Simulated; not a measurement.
# La2Mg4, a composed functional: a self-consistent calculation at fixed positions

Program: an electronic-structure code (development build), plane waves with its own PAW datasets. The cell matches entry 2206344 of the Crystallography Open Database, at 0.970 times its volume per atom.

## Input

Lengths are in Å, energies in eV and positions fractional. Keys for the starting density, mixing and convergence are left out.

```yaml
crystal:
  lattice:
    - [0.0, 4.361169, 4.361169]
    - [4.361169, 0.0, 4.361169]
    - [4.361169, 4.361169, 0.0]
  atoms:
    - { symbol: La, position: [0.125, 0.125, 0.125] }
    - { symbol: La, position: [0.875, 0.875, 0.875] }
    - { symbol: Mg, position: [0.5, 0.5, 0.5] }
    - { symbol: Mg, position: [0.0, 0.5, 0.5] }
    - { symbol: Mg, position: [0.5, 0.5, 0.0] }
    - { symbol: Mg, position: [0.5, 0.0, 0.5] }
kpoints:
  mp_grid: { grid: [2, 2, 2], shift: [0, 0, 0] }
magnetization:
  spin_polarized: false
scf:
  occupations: { method: fermi_dirac, width: 0.0996 }
hamiltonian:
  pseudopotentials: { kind: paw }
  xc:
    exchange: pbe
    correlation: pbe
    exx: { coeff: 0.122, omega: 0.282 }
basis:
  ecutwfc: 420
```

## Result

The hybrid ran on the mesh above. Its free energy and density were then corrected to a 4×4×4 mesh, by adding the change that a PBE run showed between the two meshes.

- Free energy: -20201.1063 eV per cell, -3366.8511 eV per atom (its zero depends on the PAW datasets)
- Valence electrons: 62
- k-points at the start of the run: 3
- Spin: not polarised

Electrons near each atom are the smooth valence density's integral over a sphere (radii in Å: La 1.40, Mg 1.40). The spheres may overlap, only waves up to 11 Å⁻¹ are summed, and the values aren't ionic charges.

| Atom | Electrons |
|---|---|
| La 1 | 8.17 |
| La 2 | 8.17 |
| Mg 3 | 8.93 |
| Mg 4 | 8.93 |
| Mg 5 | 8.93 |
| Mg 6 | 8.93 |

Long-wave Fourier components of the smooth valence density, as its integral over the cell times exp(-iG·r), in electrons:

| h k l | d, Å | Re | Im |
|---|---|---|---|
| 0 0 1 | 5.036 | -6.84 | 0.00 |
| 0 1 0 | 5.036 | -6.84 | 0.00 |
| 1 0 0 | 5.036 | -6.84 | 0.00 |
| 1 1 1 | 5.036 | 6.84 | 0.00 |
| 0 1 -1 | 3.084 | 8.13 | 0.00 |
| 1 0 -1 | 3.084 | 8.13 | 0.00 |
| 1 1 2 | 3.084 | -8.13 | 0.00 |
| 1 2 1 | 3.084 | -8.13 | 0.00 |
| 1 -1 0 | 3.084 | 8.13 | 0.00 |
| 2 1 1 | 3.084 | -8.13 | 0.00 |
| 0 1 2 | 2.630 | -17.7 | 0.00 |
| 0 2 1 | 2.630 | -17.7 | 0.00 |
| 1 0 2 | 2.630 | -17.7 | 0.00 |
| 1 1 -1 | 2.630 | 17.7 | 0.00 |

This state isn't known to be the ground state.
